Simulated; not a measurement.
# Cs2Y2Cd2Se6, r2SCAN: a self-consistent calculation at fixed positions

Program: an electronic-structure code (development build), plane waves with its own PAW datasets. The cell is a known structure type with other elements put in, at an estimated volume, with no exact symmetry. It was generated, and needn't be a real material.

## Input

Lengths are in Å, energies in eV and positions fractional. Keys for the starting density, mixing and convergence are left out.

```yaml
crystal:
  lattice:
    - [4.16413937, -0.02710738, 0.01397017]
    - [2.13265401, -7.88245543, 0.00817305]
    - [-0.03646688, 0.00166183, -10.91156379]
  atoms:
    - { symbol: Cs, position: [0.769598, 0.525683, 0.767606] }
    - { symbol: Cs, position: [0.241, 0.47792, 0.258763] }
    - { symbol: "Y", position: [0.967342, 0.982232, 0.99529] }
    - { symbol: "Y", position: [0.015915, 0.989718, 0.473718] }
    - { symbol: Cd, position: [0.524673, 0.088983, 0.769451] }
    - { symbol: Cd, position: [0.53832, 0.882083, 0.241789] }
    - { symbol: Se, position: [0.422579, 0.236831, 0.952243] }
    - { symbol: Se, position: [0.562717, 0.765529, 0.454533] }
    - { symbol: Se, position: [0.657595, 0.727554, 0.059963] }
    - { symbol: Se, position: [0.355458, 0.238232, 0.552662] }
    - { symbol: Se, position: [0.027338, 0.860771, 0.752896] }
    - { symbol: Se, position: [0.954639, 0.118496, 0.23643] }
kpoints:
  mp_grid: { grid: [5, 3, 2], shift: [0.5, 0.5, 0.0] }
magnetization:
  spin_polarized: false
scf:
  occupations: { method: fermi_dirac }
  lower_state_search: "off"
hamiltonian:
  pseudopotentials: { kind: paw }
  xc: r2scan
basis:
  ecutwfc: 500
```

## Result

- Free energy: -68513.5449 eV per cell, -5709.4621 eV per atom (its zero depends on the PAW datasets)
- Energy extrapolated to zero smearing: -68513.5449 eV per cell
- Valence electrons: 176
- k-points at the start of the run: 16
- Spin: not polarised

Electrons near each atom are the smooth valence density's integral over a sphere (radii in Å: Cs 1.40, Y 1.40, Cd 1.40, Se 1.40). The spheres may overlap, only waves up to 11 Å⁻¹ are summed, and the values aren't ionic charges.

| Atom | Electrons |
|---|---|
| Cs 1 | 6.71 |
| Cs 2 | 6.70 |
| Y 3 | 8.83 |
| Y 4 | 8.85 |
| Cd 5 | 19.02 |
| Cd 6 | 18.99 |
| Se 7 | 15.27 |
| Se 8 | 15.25 |
| Se 9 | 15.24 |
| Se 10 | 15.07 |
| Se 11 | 15.21 |
| Se 12 | 15.16 |

Long-wave Fourier components of the smooth valence density, as its integral over the cell times exp(-iG·r), in electrons:

| h k l | d, Å | Re | Im |
|---|---|---|---|
| 0 0 1 | 10.911 | 5.17 | -1.87 |
| 0 1 0 | 7.868 | 56.3 | 5.69 |
| 0 1 -1 | 6.383 | -16.9 | -1.60 |
| 0 1 1 | 6.381 | 17.3 | -0.67 |
| 0 0 2 | 5.456 | -13.1 | 2.99 |
| 0 1 -2 | 4.484 | -20.0 | -7.41 |
| 0 1 2 | 4.483 | -15.6 | 0.46 |
| 1 1 0 | 4.038 | -26.6 | 5.53 |
| 1 0 0 | 4.013 | -29.6 | 7.81 |
| 0 2 0 | 3.934 | -20.9 | -1.52 |
| 1 1 -1 | 3.795 | 33.1 | 9.77 |
| 1 1 1 | 3.779 | -35.0 | 7.33 |
| 1 0 -1 | 3.774 | -8.11 | 12.7 |
| 1 0 1 | 3.758 | 8.34 | 12.0 |

This state isn't known to be the ground state.
